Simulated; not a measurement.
# Ho2S4Rb2, LDA: a self-consistent calculation at fixed positions

Program: an electronic-structure code (development build), plane waves with its own PAW datasets. The cell is a slab in vacuum. It was generated, and needn't be a real material.

## Input

Lengths are in Å, energies in eV and positions fractional. Keys for the starting density, mixing and convergence are left out.

```yaml
crystal:
  lattice:
    - [4.167759, 0.0, 0.0]
    - [0.385408, -8.157687, 0.0]
    - [0.0, 0.0, 22.50714128]
  atoms:
    - { symbol: Ho, position: [0.412189, 0.513828, 0.37765791] }
    - { symbol: Ho, position: [0.815966, 0.635976, 0.52262988] }
    - { symbol: S, position: [0.923753, 0.40807, 0.45894529] }
    - { symbol: S, position: [0.344815, 0.515606, 0.58269618] }
    - { symbol: S, position: [0.389452, 0.803517, 0.44961791] }
    - { symbol: S, position: [0.849609, 0.9768, 0.62234209] }
    - { symbol: Rb, position: [0.888312, 0.005041, 0.38835016] }
    - { symbol: Rb, position: [0.399434, 0.135972, 0.52475519] }
kpoints:
  mp_grid: { grid: [4, 3, 1], shift: [0.5, 0.5, 0.0] }
magnetization:
  spin_polarized: false
scf:
  occupations: { method: methfessel_paxton, width: 0.1535 }
  lower_state_search: "off"
hamiltonian:
  pseudopotentials: { kind: paw }
  xc: lda
efield:
  axis: 3
  dipole_correction: true
basis:
  ecutwfc: 420
```

## Result

- Free energy: -32019.0322 eV per cell, -4002.3790 eV per atom (its zero depends on the PAW datasets)
- Energy extrapolated to zero smearing: -32018.9702 eV per cell
- Valence electrons: 84
- k-points at the start of the run: 6
- Spin: not polarised

Electrons near each atom are the smooth valence density's integral over a sphere (radii in Å: Ho 1.40, S 1.32, Rb 1.40). The spheres may overlap, only waves up to 11 Å⁻¹ are summed, and the values aren't ionic charges.

| Atom | Electrons |
|---|---|
| Ho 1 | 18.89 |
| Ho 2 | 19.04 |
| S 3 | 5.36 |
| S 4 | 5.13 |
| S 5 | 5.30 |
| S 6 | 4.85 |
| Rb 7 | 7.48 |
| Rb 8 | 7.47 |

Long-wave Fourier components of the smooth valence density, as its integral over the cell times exp(-iG·r), in electrons:

| h k l | d, Å | Re | Im |
|---|---|---|---|
| 0 0 1 | 22.507 | -71.7 | -11.9 |
| 0 0 2 | 11.254 | 42.0 | 15.6 |
| 0 1 0 | 8.158 | -22.0 | 13.7 |
| 0 1 1 | 7.670 | 18.8 | -3.67 |
| 0 1 -1 | 7.670 | 19.0 | -21.7 |
| 0 0 3 | 7.502 | -11.1 | -8.44 |
| 0 1 2 | 6.605 | -10.9 | -1.13 |
| 0 1 -2 | 6.605 | -11.9 | 21.2 |
| 0 0 4 | 5.627 | -6.82 | -5.64 |
| 0 1 3 | 5.522 | 2.09 | -2.29 |
| 0 1 -3 | 5.522 | 4.70 | -11.8 |
| 0 1 4 | 4.632 | 3.84 | 10.9 |
| 0 1 -4 | 4.632 | -1.22 | -1.35 |
| 0 0 5 | 4.501 | 7.30 | 19.2 |

This state isn't known to be the ground state.
